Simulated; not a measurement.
# ErO3, PBEsol: a self-consistent calculation at fixed positions

Program: an electronic-structure code (development build), plane waves with its own PAW datasets. The cell is a known structure type with other elements put in, at an estimated volume. It was generated, and needn't be a real material.

## Input

Lengths are in Å, energies in eV and positions fractional. Keys for the starting density, mixing and convergence are left out.

```yaml
crystal:
  lattice:
    - [-1.80767203, 2.9742832, 2.71645633]
    - [3.61534406, 0.0, 0.0]
    - [1.80767203, 2.9742832, -2.71645633]
  atoms:
    - { symbol: Er, position: [0.5074, 0.0, 0.5074], spin: 3, spin_axis: [1.0, 0.0, 0.0] }
    - { symbol: O, position: [0.0106, 0.0, 0.0106] }
    - { symbol: O, position: [0.095, 0.2139, 0.6672] }
    - { symbol: O, position: [0.6672, 0.7861, 0.095] }
kpoints:
  mp_grid: { grid: [5, 6, 5], shift: [0.0, 0.0, 0.0] }
magnetization:
  noncollinear: true
  spin_orbit: false
  spin_spiral: { q: [0.163, -0.498, -0.346] }
scf:
  occupations: { method: fermi_dirac }
hamiltonian:
  pseudopotentials: { kind: paw }
  xc: pbesol
basis:
  ecutwfc: 420
```

## Result

- Free energy: -13653.3738 eV per cell, -3413.3435 eV per atom (its zero depends on the PAW datasets)
- Energy extrapolated to zero smearing: -13653.2749 eV per cell
- Valence electrons: 40
- k-points at the start of the run: 76
- Spin: spinor wavefunctions

Electrons near each atom are the smooth valence density's integral over a sphere (radii in Å: Er 1.40, O 0.95). The spheres may overlap, only waves up to 11 Å⁻¹ are summed, and the values aren't ionic charges. The spin moments are the program's own, under a smooth weight round each atom that overlaps its neighbours', so an atom can show some of a neighbour's spin and they needn't add up to the total. Each is in the spiral's frame at its atom.

| Atom | Electrons | Spin moment (x, y, z), μB |
|---|---|---|
| Er 1 | 19.94 | 2.19, 0.00, 0.00 |
| O 2 | 5.89 | 0.00, 0.00, 0.00 |
| O 3 | 5.76 | 0.00, 0.00, 0.00 |
| O 4 | 5.76 | 0.00, 0.00, 0.00 |

Long-wave Fourier components of the smooth valence density, as its integral over the cell times exp(-iG·r), in electrons:

| h k l | d, Å | Re | Im |
|---|---|---|---|
| 0 0 1 | 4.012 | -10.4 | 1.91 |
| 1 0 0 | 4.012 | -10.4 | 1.91 |
| 0 1 1 | 3.090 | -4.08 | 6.47 |
| 1 -1 0 | 3.090 | -4.08 | 6.47 |
| 0 1 0 | 3.010 | 20.8 | 0.00 |
| 1 -1 -1 | 3.010 | 20.8 | 0.00 |
| 1 0 1 | 2.974 | 19.2 | 6.70 |
| 1 0 -1 | 2.716 | 10.2 | 0.00 |
| 0 1 2 | 2.116 | 13.9 | -0.21 |
| 1 1 1 | 2.116 | 13.9 | -0.21 |
| 1 -1 1 | 2.116 | 13.9 | -0.21 |
| 2 -1 0 | 2.116 | 13.9 | -0.21 |
| 0 1 -1 | 2.040 | -11.7 | 3.54 |
| 1 1 0 | 2.040 | -11.7 | -3.53 |

This state isn't known to be the ground state. An open f shell has many self-consistent states, and a run often ends in a higher one.
